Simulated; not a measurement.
# Pt4F8, PBE: a self-consistent calculation at fixed positions

Program: an electronic-structure code (development build), plane waves with its own PAW datasets. The cell is a known structure type with other elements put in, then strained and with its atoms displaced. It was generated, and needn't be a real material.

## Input

Lengths are in Å, energies in eV and positions fractional. Keys for the starting density, mixing and convergence are left out.

```yaml
crystal:
  lattice:
    - [5.147039, 0.01307, 0.014139]
    - [0.01307, 5.107911, 0.010157]
    - [0.014139, 0.010157, 5.128866]
  atoms:
    - { symbol: Pt, position: [0.032187, 0.980938, 0.016053] }
    - { symbol: Pt, position: [0.516691, 0.996869, 0.483997] }
    - { symbol: Pt, position: [0.485439, 0.499181, 0.986149] }
    - { symbol: Pt, position: [0.971749, 0.499173, 0.491986] }
    - { symbol: F, position: [0.402257, 0.43492, 0.398735] }
    - { symbol: F, position: [0.115528, 0.607232, 0.897698] }
    - { symbol: F, position: [0.895364, 0.108992, 0.619699] }
    - { symbol: F, position: [0.604459, 0.879439, 0.098382] }
    - { symbol: F, position: [0.593398, 0.621325, 0.602021] }
    - { symbol: F, position: [0.903501, 0.401299, 0.097194] }
    - { symbol: F, position: [0.112653, 0.889573, 0.391433] }
    - { symbol: F, position: [0.378257, 0.11385, 0.891949] }
kpoints:
  mp_grid: { grid: [4, 4, 4], shift: [0.0, 0.0, 0.5] }
magnetization:
  spin_polarized: false
scf:
  occupations: { method: fermi_dirac }
  lower_state_search: "off"
hamiltonian:
  pseudopotentials: { kind: paw }
  xc: pbe
basis:
  ecutwfc: 420
```

## Result

- Free energy: -56536.3271 eV per cell, -4711.3606 eV per atom (its zero depends on the PAW datasets)
- Energy extrapolated to zero smearing: -56536.1741 eV per cell
- Valence electrons: 128
- k-points at the start of the run: 32
- Spin: not polarised

Electrons near each atom are the smooth valence density's integral over a sphere (radii in Å: Pt 1.40, F 0.96). The spheres may overlap, only waves up to 11 Å⁻¹ are summed, and the values aren't ionic charges.

| Atom | Electrons |
|---|---|
| Pt 1 | 16.96 |
| Pt 2 | 16.83 |
| Pt 3 | 16.90 |
| Pt 4 | 16.81 |
| F 5 | 6.70 |
| F 6 | 6.76 |
| F 7 | 6.69 |
| F 8 | 6.71 |
| F 9 | 6.77 |
| F 10 | 6.70 |
| F 11 | 6.73 |
| F 12 | 6.73 |

Long-wave Fourier components of the smooth valence density, as its integral over the cell times exp(-iG·r), in electrons:

| h k l | d, Å | Re | Im |
|---|---|---|---|
| 1 0 0 | 5.147 | -0.65 | -1.66 |
| 0 0 1 | 5.129 | 0.56 | -1.64 |
| 0 1 0 | 5.108 | -1.44 | 4.24 |
| 1 0 1 | 3.643 | 1.30 | -8.73 |
| 1 1 0 | 3.635 | 1.49 | -2.59 |
| 0 1 1 | 3.626 | 2.04 | -1.59 |
| 1 0 -1 | 3.623 | 0.98 | -5.77 |
| 1 -1 0 | 3.616 | 0.19 | -0.95 |
| 0 1 -1 | 3.612 | -1.65 | 1.81 |
| 1 1 1 | 2.975 | 20.0 | 2.27 |
| 1 -1 1 | 2.957 | 21.1 | -0.99 |
| 1 1 -1 | 2.956 | 20.8 | 0.26 |
| 1 -1 -1 | 2.954 | 22.8 | -4.64 |
| 2 0 0 | 2.574 | 44.6 | -0.74 |

This state isn't known to be the ground state.
